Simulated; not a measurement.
# Pb3O8V2, PBE: a self-consistent calculation at fixed positions

Program: an electronic-structure code (development build), plane waves with its own PAW datasets. The cell matches entry 1534194 of the Crystallography Open Database, at 1.038 times its volume per atom.

## Input

Lengths are in Å, energies in eV and positions fractional. Keys for the starting density, mixing and convergence are left out.

```yaml
crystal:
  lattice:
    - [7.74645223, 0.0, 0.0]
    - [5.37821495, 5.57514698, 0.0]
    - [5.37821495, 2.28457559, 5.08556108]
  atoms:
    - { symbol: Pb, position: [0.0, 0.0, 0.0], spin: 0.0 }
    - { symbol: O, position: [0.335, 0.335, 0.335], spin: 0.0 }
    - { symbol: O, position: [0.665, 0.665, 0.665], spin: 0.0 }
    - { symbol: O, position: [0.282, 0.282, 0.75], spin: 0.0 }
    - { symbol: O, position: [0.75, 0.282, 0.282], spin: 0.0 }
    - { symbol: O, position: [0.282, 0.75, 0.282], spin: 0.0 }
    - { symbol: O, position: [0.718, 0.718, 0.25], spin: 0.0 }
    - { symbol: O, position: [0.718, 0.25, 0.718], spin: 0.0 }
    - { symbol: O, position: [0.25, 0.718, 0.718], spin: 0.0 }
    - { symbol: Pb, position: [0.208, 0.208, 0.208], spin: 0.0 }
    - { symbol: Pb, position: [0.792, 0.792, 0.792], spin: 0.0 }
    - { symbol: V, position: [0.412, 0.412, 0.412], spin: 2.0 }
    - { symbol: V, position: [0.588, 0.588, 0.588], spin: 2.0 }
kpoints:
  mp_grid: { grid: [4, 4, 4], shift: [0.5, 0.5, 0.5] }
magnetization:
  spin_polarized: true
scf:
  occupations: { method: cold, width: 0.0577 }
hamiltonian:
  pseudopotentials: { kind: paw }
  xc: pbe
basis:
  ecutwfc: 420
```

## Result

- Free energy: -46086.7496 eV per cell, -3545.1346 eV per atom (its zero depends on the PAW datasets)
- Energy extrapolated to zero smearing: -46086.7496 eV per cell
- Valence electrons: 116
- k-points at the start of the run: 10
- Spin: collinear, with every site's spin moment under 0.01 μB

Electrons near each atom are the smooth valence density's integral over a sphere (radii in Å: Pb 1.40, O 0.95, V 1.40). The spheres may overlap, only waves up to 11 Å⁻¹ are summed, and the values aren't ionic charges.

| Atom | Electrons |
|---|---|
| Pb 1 | 11.61 |
| O 2 | 5.77 |
| O 3 | 5.77 |
| O 4 | 5.65 |
| O 5 | 5.65 |
| O 6 | 5.65 |
| O 7 | 5.65 |
| O 8 | 5.65 |
| O 9 | 5.65 |
| Pb 10 | 11.63 |
| Pb 11 | 11.63 |
| V 12 | 15.21 |
| V 13 | 15.21 |

Long-wave Fourier components of the smooth valence density, as its integral over the cell times exp(-iG·r), in electrons:

| h k l | d, Å | Re | Im |
|---|---|---|---|
| 1 1 1 | 6.912 | -5.10 | 0.00 |
| 1 0 0 | 5.086 | -11.9 | 0.00 |
| 0 0 1 | 5.086 | -11.9 | 0.00 |
| 0 1 0 | 5.086 | -11.9 | 0.00 |
| 1 0 1 | 4.681 | 7.90 | 0.00 |
| 0 1 1 | 4.681 | 7.90 | 0.00 |
| 1 1 0 | 4.681 | 7.90 | 0.00 |
| 2 1 1 | 3.687 | -6.33 | 0.00 |
| 1 2 1 | 3.687 | -6.33 | 0.00 |
| 1 1 2 | 3.687 | -6.33 | 0.00 |
| 2 2 2 | 3.456 | -19.6 | 0.00 |
| 2 1 2 | 3.253 | 31.2 | 0.00 |
| 2 2 1 | 3.253 | 31.2 | 0.00 |
| 1 2 2 | 3.253 | 31.2 | 0.00 |

This state isn't known to be the ground state.
